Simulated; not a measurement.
# Tm5HoP8, PBE: a self-consistent calculation at fixed positions

Program: an electronic-structure code (development build), plane waves with its own PAW datasets. The cell is a crystal's, with a point defect. It was generated, and needn't be a real material.

## Input

Lengths are in Å, energies in eV and positions fractional. Keys for the starting density, mixing and convergence are left out.

```yaml
crystal:
  lattice:
    - [-6.809674, -0.00141, 2.789991]
    - [-0.00923, -0.000453, 5.557383]
    - [-0.003176, 8.267616, 2.778017]
  atoms:
    - { symbol: Tm, position: [0.52651, 0.169852, 0.21435] }
    - { symbol: Tm, position: [0.482217, 0.807499, 0.833705] }
    - { symbol: Tm, position: [0.986276, 0.934712, 0.659224] }
    - { symbol: Ho, position: [0.032323, 0.5445, 0.351477] }
    - { symbol: P, position: [0.855474, 0.828313, 0.996261] }
    - { symbol: P, position: [0.103937, 0.694667, 0.998336] }
    - { symbol: P, position: [0.653757, 0.943925, 0.491403] }
    - { symbol: P, position: [0.318704, 0.065274, 0.506404] }
    - { symbol: P, position: [0.350804, 0.404402, 0.852025] }
    - { symbol: P, position: [0.679187, 0.594492, 0.164484] }
    - { symbol: P, position: [0.180412, 0.039685, 0.322184] }
    - { symbol: P, position: [0.818659, 0.488154, 0.666469] }
    - { symbol: Tm, position: [0.014601, 0.240396, 0.010776] }
    - { symbol: Tm, position: [0.483045, 0.537216, 0.483616] }
kpoints:
  mp_grid: { grid: [3, 4, 2], shift: [0.5, 0.0, 0.5] }
magnetization:
  spin_polarized: false
scf:
  occupations: { method: fermi_dirac }
  lower_state_search: "off"
hamiltonian:
  pseudopotentials: { kind: paw }
  xc: pbe
basis:
  ecutwfc: 420
```

## Result

- Free energy: -81929.3529 eV per cell, -5852.0966 eV per atom (its zero depends on the PAW datasets)
- Energy extrapolated to zero smearing: -81928.1484 eV per cell
- Valence electrons: 176
- k-points at the start of the run: 12
- Spin: not polarised

Electrons near each atom are the smooth valence density's integral over a sphere (radii in Å: Tm 1.40, Ho 1.40, P 1.39). The spheres may overlap, only waves up to 11 Å⁻¹ are summed, and the values aren't ionic charges.

| Atom | Electrons |
|---|---|
| Tm 1 | 21.00 |
| Tm 2 | 20.84 |
| Tm 3 | 20.87 |
| Ho 4 | 19.00 |
| P 5 | 5.47 |
| P 6 | 5.46 |
| P 7 | 4.77 |
| P 8 | 5.01 |
| P 9 | 4.45 |
| P 10 | 4.58 |
| P 11 | 4.86 |
| P 12 | 4.46 |
| Tm 13 | 20.89 |
| Tm 14 | 20.90 |

Long-wave Fourier components of the smooth valence density, as its integral over the cell times exp(-iG·r), in electrons:

| h k l | d, Å | Re | Im |
|---|---|---|---|
| 0 0 1 | 8.268 | -6.83 | -3.89 |
| 1 0 0 | 6.805 | -1.14 | -4.20 |
| 1 0 -1 | 5.255 | 9.09 | -3.32 |
| 1 0 1 | 5.253 | 9.22 | 6.83 |
| 1 1 0 | 4.918 | 2.47 | -5.67 |
| 1 1 1 | 4.918 | 6.78 | 4.03 |
| 0 1 0 | 4.907 | 0.57 | 3.62 |
| 0 1 1 | 4.907 | -16.2 | 2.40 |
| 0 0 2 | 4.134 | 4.19 | 8.46 |
| 1 1 -1 | 3.764 | -41.4 | -44.7 |
| 1 1 2 | 3.763 | 32.9 | -47.0 |
| 0 1 -1 | 3.759 | 47.0 | -37.7 |
| 0 1 2 | 3.759 | -41.4 | -33.5 |
| 1 0 -2 | 3.534 | -0.77 | 10.6 |

This state isn't known to be the ground state.
